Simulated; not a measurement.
# CeP4, PBE: a self-consistent calculation at fixed positions

Program: an electronic-structure code (development build), plane waves with its own PAW datasets. The cell is a crystal's, with a point defect. It was generated, and needn't be a real material.

## Input

Lengths are in Å, energies in eV and positions fractional. Keys for the starting density, mixing and convergence are left out.

```yaml
crystal:
  lattice:
    - [-0.007747, 3.807924, 3.825424]
    - [3.871585, -0.03783, 3.855506]
    - [3.837432, 3.803854, -0.003677]
  atoms:
    - { symbol: Ce, position: [0.233325, 0.249822, 0.246429] }
    - { symbol: P, position: [0.640581, 0.600838, 0.632082] }
    - { symbol: P, position: [0.133325, 0.624335, 0.618036] }
    - { symbol: P, position: [0.635459, 0.635494, 0.115408] }
    - { symbol: P, position: [0.597122, 0.124898, 0.628298] }
kpoints:
  mp_grid: { grid: [4, 4, 4], shift: [0.0, 0.0, 0.0] }
magnetization:
  spin_polarized: false
scf:
  occupations: { method: cold, width: 0.1407 }
  lower_state_search: "off"
hamiltonian:
  pseudopotentials: { kind: paw }
  xc: pbe
basis:
  ecutwfc: 420
```

## Result

- Free energy: -9599.7167 eV per cell, -1919.9433 eV per atom (its zero depends on the PAW datasets)
- Energy extrapolated to zero smearing: -9599.7013 eV per cell
- Valence electrons: 32
- k-points at the start of the run: 36
- Spin: not polarised

Electrons near each atom are the smooth valence density's integral over a sphere (radii in Å: Ce 1.40, P 1.39). The spheres may overlap, only waves up to 11 Å⁻¹ are summed, and the values aren't ionic charges.

| Atom | Electrons |
|---|---|
| Ce 1 | 9.24 |
| P 2 | 4.31 |
| P 3 | 4.33 |
| P 4 | 4.32 |
| P 5 | 4.30 |

Long-wave Fourier components of the smooth valence density, as its integral over the cell times exp(-iG·r), in electrons:

| h k l | d, Å | Re | Im |
|---|---|---|---|
| 0 1 0 | 4.475 | -4.62 | -3.23 |
| 1 0 0 | 4.429 | -3.72 | -3.10 |
| 0 0 1 | 4.423 | -4.07 | -2.79 |
| 1 1 1 | 4.417 | -5.18 | 2.80 |
| 0 1 1 | 3.858 | -5.96 | -0.13 |
| 1 1 0 | 3.842 | -6.90 | -0.70 |
| 1 0 1 | 3.825 | -6.24 | -0.77 |
| 1 2 1 | 2.732 | 3.71 | -0.14 |
| 1 -1 0 | 2.731 | 3.62 | -0.11 |
| 0 1 -1 | 2.723 | 3.63 | 0.26 |
| 1 0 -1 | 2.713 | 3.58 | 0.80 |
| 1 1 2 | 2.701 | 3.54 | 0.87 |
| 2 1 1 | 2.699 | 3.41 | 1.32 |
| 0 2 1 | 2.337 | 0.95 | 4.02 |

This state isn't known to be the ground state.
